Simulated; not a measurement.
# Ir2K2O4, LDA +U with spin-orbit coupling: a self-consistent calculation at fixed positions

Program: an electronic-structure code (development build), plane waves with its own PAW datasets. The cell is a known structure type with other elements put in, at an estimated volume. It was generated, and needn't be a real material.

## Input

Lengths are in Å, energies in eV and positions fractional. Keys for the starting density, mixing and convergence are left out.

```yaml
crystal:
  lattice:
    - [0.0, 3.878139, 3.878139]
    - [3.878139, 0.0, 3.878139]
    - [3.878139, 3.878139, 0.0]
  atoms:
    - { symbol: Ir, position: [0.125, 0.125, 0.125], spin: 1, spin_axis: [0.70711, 0.70711, 0.0] }
    - { symbol: Ir, position: [0.875, 0.875, 0.875], spin: 1, spin_axis: [0.70711, 0.70711, 0.0] }
    - { symbol: K, position: [0.375, 0.375, 0.375] }
    - { symbol: K, position: [0.625, 0.625, 0.625] }
    - { symbol: O, position: [0.0, 0.0, 0.0] }
    - { symbol: O, position: [0.5, 0.0, 0.0] }
    - { symbol: O, position: [0.0, 0.0, 0.5] }
    - { symbol: O, position: [0.0, 0.5, 0.0] }
kpoints:
  mp_grid: { grid: [4, 4, 4], shift: [0.0, 0.0, 0.0] }
magnetization:
  noncollinear: true
  spin_orbit: true
scf:
  occupations: { method: fermi_dirac }
hamiltonian:
  pseudopotentials: { kind: paw_fr }
  xc: lda
  hubbard:
    projectors: all-electron-ortho-atomic
    sites: [{ species: Ir, l: d, u_eff: 3.48 }]
basis:
  ecutwfc: 420
```

## Result

- Free energy: -28577.6256 eV per cell, -3572.2032 eV per atom (its zero depends on the PAW datasets)
- Energy extrapolated to zero smearing: -28577.5911 eV per cell
- Valence electrons: 76
- k-points at the start of the run: 18
- Spin: spinor wavefunctions, with every site's spin moment under 0.01 μB

Electrons near each atom are the smooth valence density's integral over a sphere (radii in Å: Ir 1.40, K 1.40, O 0.95). The spheres may overlap, only waves up to 11 Å⁻¹ are summed, and the values aren't ionic charges.

| Atom | Electrons |
|---|---|
| Ir 1 | 19.10 |
| Ir 2 | 19.10 |
| K 3 | 7.88 |
| K 4 | 7.88 |
| O 5 | 6.23 |
| O 6 | 6.23 |
| O 7 | 6.23 |
| O 8 | 6.23 |

Eigenvalues of the Hubbard occupation matrices (spin and orbital together):

- Ir 1 5d: 0.64 0.64 0.65 0.65 0.65 0.65 0.87 0.87 0.87 0.87
- Ir 2 5d: 0.64 0.64 0.65 0.65 0.65 0.65 0.87 0.87 0.87 0.87

Long-wave Fourier components of the smooth valence density, as its integral over the cell times exp(-iG·r), in electrons:

| h k l | d, Å | Re | Im |
|---|---|---|---|
| 0 0 1 | 4.478 | 19.7 | 0.00 |
| 0 1 0 | 4.478 | 19.7 | 0.00 |
| 1 0 0 | 4.478 | 19.7 | 0.00 |
| 1 1 1 | 4.478 | -19.7 | 0.00 |
| 0 1 -1 | 2.742 | 27.2 | 0.00 |
| 1 0 -1 | 2.742 | 27.2 | 0.00 |
| 1 1 2 | 2.742 | -27.2 | 0.00 |
| 1 2 1 | 2.742 | -27.2 | 0.00 |
| 1 -1 0 | 2.742 | 27.2 | 0.00 |
| 2 1 1 | 2.742 | -27.2 | 0.00 |
| 0 1 2 | 2.339 | 2.16 | 0.00 |
| 0 2 1 | 2.339 | 2.16 | 0.00 |
| 1 0 2 | 2.339 | 2.16 | 0.00 |
| 1 1 -1 | 2.339 | -2.16 | 0.00 |

This state isn't known to be the ground state.
